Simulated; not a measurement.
# VSe5AgBi2, PBE: a self-consistent calculation at fixed positions

Program: an electronic-structure code (development build), plane waves with its own PAW datasets. The cell is a crystal's, with a point defect. It was generated, and needn't be a real material.

## Input

Lengths are in Å, energies in eV and positions fractional. Keys for the starting density, mixing and convergence are left out.

```yaml
crystal:
  lattice:
    - [6.402191, -0.095578, -0.202764]
    - [3.284162, -5.711199, -0.115657]
    - [2.253913, -0.047772, -6.802317]
  atoms:
    - { symbol: V, position: [0.332586, 0.350055, 0.997275] }
    - { symbol: Se, position: [0.946471, 0.651013, 0.274842] }
    - { symbol: Ag, position: [0.661313, 0.684217, 0.006621] }
    - { symbol: Se, position: [0.734652, 0.031321, 0.739781] }
    - { symbol: Se, position: [0.236036, 0.049473, 0.240247] }
    - { symbol: Bi, position: [0.064518, 0.991935, 0.834202] }
    - { symbol: Bi, position: [0.925518, 0.017479, 0.183673] }
    - { symbol: Se, position: [0.555092, 0.323526, 0.249148] }
    - { symbol: Se, position: [0.098009, 0.325762, 0.738303] }
kpoints:
  mp_grid: { grid: [4, 3, 3], shift: [0.5, 0.0, 0.5] }
magnetization:
  spin_polarized: true
scf:
  occupations: { method: fermi_dirac }
hamiltonian:
  pseudopotentials: { kind: paw }
  xc: pbe
total_charge: 2
basis:
  ecutwfc: 420
```

## Result

- Free energy: -62649.7187 eV per cell, -6961.0799 eV per atom (its zero depends on the PAW datasets)
- Energy extrapolated to zero smearing: -62649.6102 eV per cell
- Valence electrons: 140
- k-points at the start of the run: 18
- Spin: collinear
- Total spin moment of the cell: about 1.7 μB

Electrons near each atom are the smooth valence density's integral over a sphere (radii in Å: V 1.40, Se 1.40, Ag 1.40, Bi 1.40). The spheres may overlap, only waves up to 11 Å⁻¹ are summed, and the values aren't ionic charges. The spin moments are the program's own, from other spheres that don't overlap.

| Atom | Electrons | Spin moment, μB |
|---|---|---|
| V 1 | 11.72 | 1.81 |
| Se 2 | 15.02 | -0.08 |
| Ag 3 | 17.78 | -0.02 |
| Se 4 | 15.06 | -0.05 |
| Se 5 | 15.13 | -0.05 |
| Bi 6 | 13.40 | 0.00 |
| Bi 7 | 13.77 | 0.00 |
| Se 8 | 15.33 | -0.04 |
| Se 9 | 15.04 | -0.05 |

Long-wave Fourier components of the smooth valence density, as its integral over the cell times exp(-iG·r), in electrons:

| h k l | d, Å | Re | Im |
|---|---|---|---|
| 0 0 1 | 6.728 | 37.1 | -15.6 |
| 0 1 0 | 5.662 | 17.1 | -15.2 |
| 1 1 0 | 5.369 | -7.13 | 7.83 |
| 1 0 0 | 5.252 | 18.4 | 6.42 |
| 1 1 1 | 5.021 | 1.64 | -13.1 |
| 1 0 1 | 4.914 | -7.98 | 11.2 |
| 0 1 1 | 4.340 | 7.32 | 12.2 |
| 0 1 -1 | 4.324 | -8.95 | -2.83 |
| 1 1 -1 | 3.679 | -4.00 | 0.35 |
| 1 0 -1 | 3.645 | -5.20 | -5.61 |
| 0 0 2 | 3.364 | -44.7 | -1.04 |
| 1 1 2 | 3.355 | -7.44 | -12.7 |
| 1 0 2 | 3.319 | -24.2 | 5.64 |
| 1 2 0 | 3.236 | 38.9 | -14.4 |

This state isn't known to be the ground state.
